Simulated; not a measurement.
# Ba2Au4S8, r2SCAN: a self-consistent calculation at fixed positions

Program: an electronic-structure code (development build), plane waves with its own PAW datasets. The cell is a known structure type with other elements put in, at an estimated volume. It was generated, and needn't be a real material.

## Input

Lengths are in Å, energies in eV and positions fractional. Keys for the starting density, mixing and convergence are left out.

```yaml
crystal:
  lattice:
    - [0.0, 7.39354, 0.0]
    - [7.39354, 0.0, 0.0]
    - [3.69677, 3.69677, -5.893835]
  atoms:
    - { symbol: Ba, position: [0.375, 0.125, 0.75] }
    - { symbol: Ba, position: [0.625, 0.875, 0.25] }
    - { symbol: Au, position: [0.5, 0.5, 0.0] }
    - { symbol: Au, position: [0.0, 0.5, 0.5] }
    - { symbol: Au, position: [0.0, 0.5, 0.0] }
    - { symbol: Au, position: [0.0, 0.0, 0.5] }
    - { symbol: S, position: [0.3447, 0.4758, 0.3436] }
    - { symbol: S, position: [0.9758, 0.3117, 0.8436] }
    - { symbol: S, position: [0.8117, 0.1806, 0.3436] }
    - { symbol: S, position: [0.6806, 0.8447, 0.8436] }
    - { symbol: S, position: [0.6553, 0.5242, 0.6564] }
    - { symbol: S, position: [0.0242, 0.6883, 0.1564] }
    - { symbol: S, position: [0.1883, 0.8194, 0.6564] }
    - { symbol: S, position: [0.3194, 0.1553, 0.1564] }
kpoints:
  mp_grid: { grid: [3, 3, 3], shift: [0.0, 0.0, 0.0] }
magnetization:
  spin_polarized: false
scf:
  occupations: { method: fermi_dirac, width: 0.0113 }
  lower_state_search: "off"
hamiltonian:
  pseudopotentials: { kind: paw }
  xc: r2scan
basis:
  ecutwfc: 500
```

## Result

- Free energy: -71839.9203 eV per cell, -5131.4229 eV per atom (its zero depends on the PAW datasets)
- Energy extrapolated to zero smearing: -71839.9203 eV per cell
- Valence electrons: 144
- k-points at the start of the run: 6
- Spin: not polarised

Electrons near each atom are the smooth valence density's integral over a sphere (radii in Å: Ba 1.40, Au 1.40, S 1.32). The spheres may overlap, only waves up to 11 Å⁻¹ are summed, and the values aren't ionic charges.

| Atom | Electrons |
|---|---|
| Ba 1 | 7.37 |
| Ba 2 | 7.37 |
| Au 3 | 18.18 |
| Au 4 | 18.18 |
| Au 5 | 18.18 |
| Au 6 | 18.18 |
| S 7 | 5.52 |
| S 8 | 5.52 |
| S 9 | 5.52 |
| S 10 | 5.52 |
| S 11 | 5.52 |
| S 12 | 5.52 |
| S 13 | 5.52 |
| S 14 | 5.52 |

Long-wave Fourier components of the smooth valence density, as its integral over the cell times exp(-iG·r), in electrons:

| h k l | d, Å | Re | Im |
|---|---|---|---|
| 0 1 0 | 6.263 | -26.8 | 0.00 |
| 0 1 1 | 6.263 | -26.8 | 0.00 |
| 1 0 0 | 6.263 | 26.8 | 0.00 |
| 1 0 1 | 6.263 | -26.8 | 0.00 |
| 1 1 0 | 3.911 | -8.65 | 0.00 |
| 1 1 2 | 3.911 | 8.65 | 0.00 |
| 1 -1 1 | 3.911 | 8.65 | 0.00 |
| 1 -1 -1 | 3.911 | -8.65 | 0.00 |
| 0 2 1 | 3.697 | -8.24 | 0.00 |
| 2 0 1 | 3.697 | 8.24 | 0.00 |
| 0 1 2 | 3.470 | -24.3 | 0.00 |
| 0 1 -1 | 3.470 | -24.3 | 0.00 |
| 1 0 2 | 3.470 | 24.3 | 0.00 |
| 1 0 -1 | 3.470 | -24.3 | 0.00 |

This state isn't known to be the ground state.
